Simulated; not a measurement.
# TmInNi4, PBE: a self-consistent calculation at fixed positions

Program: an electronic-structure code (development build), plane waves with its own PAW datasets. The cell matches entry 7222521 of the Crystallography Open Database, at 1.000 times its volume per atom.

## Input

Lengths are in Å, energies in eV and positions fractional. Keys for the starting density, mixing and convergence are left out.

```yaml
crystal:
  lattice:
    - [0.0, 3.496399, 3.496399]
    - [3.496399, 0.0, 3.496399]
    - [3.496399, 3.496399, 0.0]
  atoms:
    - { symbol: Tm, position: [0.75, 0.75, 0.75] }
    - { symbol: In, position: [0.0, 0.0, 0.0] }
    - { symbol: Ni, position: [0.37437, 0.37437, 0.37437] }
    - { symbol: Ni, position: [0.87689, 0.37437, 0.37437] }
    - { symbol: Ni, position: [0.37437, 0.37437, 0.87689] }
    - { symbol: Ni, position: [0.37437, 0.87689, 0.37437] }
kpoints:
  mp_grid: { grid: [5, 5, 5], shift: [0.0, 0.0, 0.0] }
magnetization:
  spin_polarized: false
scf:
  occupations: { method: fermi_dirac }
  lower_state_search: "off"
hamiltonian:
  pseudopotentials: { kind: paw }
  xc: pbe
basis:
  ecutwfc: 420
```

## Result

- Free energy: -41870.0936 eV per cell, -6978.3489 eV per atom (its zero depends on the PAW datasets)
- Energy extrapolated to zero smearing: -41869.8301 eV per cell
- Valence electrons: 108
- k-points at the start of the run: 10
- Spin: not polarised

Electrons near each atom are the smooth valence density's integral over a sphere (radii in Å: Tm 1.40, In 1.40, Ni 1.38). The spheres may overlap, only waves up to 11 Å⁻¹ are summed, and the values aren't ionic charges.

| Atom | Electrons |
|---|---|
| Tm 1 | 20.95 |
| In 2 | 11.44 |
| Ni 3 | 17.84 |
| Ni 4 | 17.84 |
| Ni 5 | 17.84 |
| Ni 6 | 17.84 |

Long-wave Fourier components of the smooth valence density, as its integral over the cell times exp(-iG·r), in electrons:

| h k l | d, Å | Re | Im |
|---|---|---|---|
| 0 0 1 | 4.037 | -12.0 | -3.66 |
| 0 1 0 | 4.037 | -12.0 | -3.66 |
| 1 0 0 | 4.037 | -12.0 | -3.66 |
| 1 1 1 | 4.037 | -12.0 | 3.66 |
| 0 1 1 | 3.496 | -9.02 | 0.00 |
| 1 0 1 | 3.496 | -9.02 | 0.00 |
| 1 1 0 | 3.496 | -9.02 | 0.00 |
| 0 1 -1 | 2.472 | 20.1 | 0.00 |
| 1 0 -1 | 2.472 | 20.1 | 0.00 |
| 1 1 2 | 2.472 | 20.1 | 0.00 |
| 1 2 1 | 2.472 | 20.1 | 0.00 |
| 1 -1 0 | 2.472 | 20.1 | 0.00 |
| 2 1 1 | 2.472 | 20.1 | 0.00 |
| 0 1 2 | 2.108 | 20.6 | -27.5 |

This state isn't known to be the ground state.
